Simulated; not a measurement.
# Li4O8Mo2, a composed functional: a self-consistent calculation at fixed positions

Program: an electronic-structure code (development build), plane waves with its own PAW datasets. The cell is a known structure type with other elements put in, at an estimated volume. It was generated, and needn't be a real material.

## Input

Lengths are in Å, energies in eV and positions fractional. Keys for the starting density, mixing and convergence are left out.

```yaml
crystal:
  lattice:
    - [4.920468, 3.003841, 0.0]
    - [4.920468, -3.003841, 0.0]
    - [0.051006, 0.0, -5.038765]
  atoms:
    - { symbol: Li, position: [0.652, 0.946, 0.754] }
    - { symbol: Li, position: [0.054, 0.348, 0.746] }
    - { symbol: Li, position: [0.348, 0.054, 0.246] }
    - { symbol: Li, position: [0.946, 0.652, 0.254] }
    - { symbol: O, position: [0.2683, 0.9843, 0.8779] }
    - { symbol: O, position: [0.0157, 0.7317, 0.6221] }
    - { symbol: O, position: [0.7317, 0.0157, 0.1221] }
    - { symbol: O, position: [0.9843, 0.2683, 0.3779] }
    - { symbol: Mo, position: [0.32837, 0.67163, 0.75] }
    - { symbol: Mo, position: [0.67163, 0.32837, 0.25] }
    - { symbol: O, position: [0.4929, 0.2925, 0.5585] }
    - { symbol: O, position: [0.7075, 0.5071, 0.9415] }
    - { symbol: O, position: [0.5071, 0.7075, 0.4415] }
    - { symbol: O, position: [0.2925, 0.4929, 0.0585] }
kpoints:
  mp_grid: { grid: [4, 4, 4], shift: [0.0, 0.0, 0.0] }
magnetization:
  spin_polarized: false
scf:
  occupations: { method: fermi_dirac }
  lower_state_search: "off"
hamiltonian:
  pseudopotentials: { kind: paw }
  xc: { exchange: { slater: 0.59, rpw86: 0.41 }, correlation: pbe }
basis:
  ecutwfc: 420
```

## Result

- Free energy: -15038.0131 eV per cell, -1074.1438 eV per atom (its zero depends on the PAW datasets)
- Energy extrapolated to zero smearing: -15038.0131 eV per cell
- Valence electrons: 88
- k-points at the start of the run: 24
- Spin: not polarised

Electrons near each atom are the smooth valence density's integral over a sphere (radii in Å: Li 1.40, O 0.95, Mo 1.40). The spheres may overlap, only waves up to 11 Å⁻¹ are summed, and the values aren't ionic charges.

| Atom | Electrons |
|---|---|
| Li 1 | 3.24 |
| Li 2 | 3.24 |
| Li 3 | 3.24 |
| Li 4 | 3.24 |
| O 5 | 5.70 |
| O 6 | 5.70 |
| O 7 | 5.70 |
| O 8 | 5.70 |
| Mo 9 | 13.79 |
| Mo 10 | 13.79 |
| O 11 | 5.68 |
| O 12 | 5.68 |
| O 13 | 5.68 |
| O 14 | 5.68 |

Long-wave Fourier components of the smooth valence density, as its integral over the cell times exp(-iG·r), in electrons:

| h k l | d, Å | Re | Im |
|---|---|---|---|
| 0 1 0 | 5.128 | -12.7 | 0.00 |
| 1 0 0 | 5.128 | -12.7 | 0.00 |
| 1 1 0 | 4.920 | 18.1 | 0.00 |
| 0 1 1 | 3.603 | -16.4 | 0.00 |
| 1 0 1 | 3.603 | 16.4 | 0.00 |
| 0 1 -1 | 3.584 | 18.8 | 0.00 |
| 1 0 -1 | 3.584 | -18.8 | 0.00 |
| 1 -1 0 | 3.004 | -8.71 | 0.00 |
| 1 2 0 | 2.879 | -12.0 | 0.00 |
| 2 1 0 | 2.879 | -12.0 | 0.00 |
| 1 -1 1 | 2.580 | -0.83 | 0.00 |
| 1 -1 -1 | 2.580 | 0.83 | 0.00 |
| 0 2 0 | 2.564 | -4.33 | 0.00 |
| 2 0 0 | 2.564 | -4.33 | 0.00 |

This state isn't known to be the ground state.
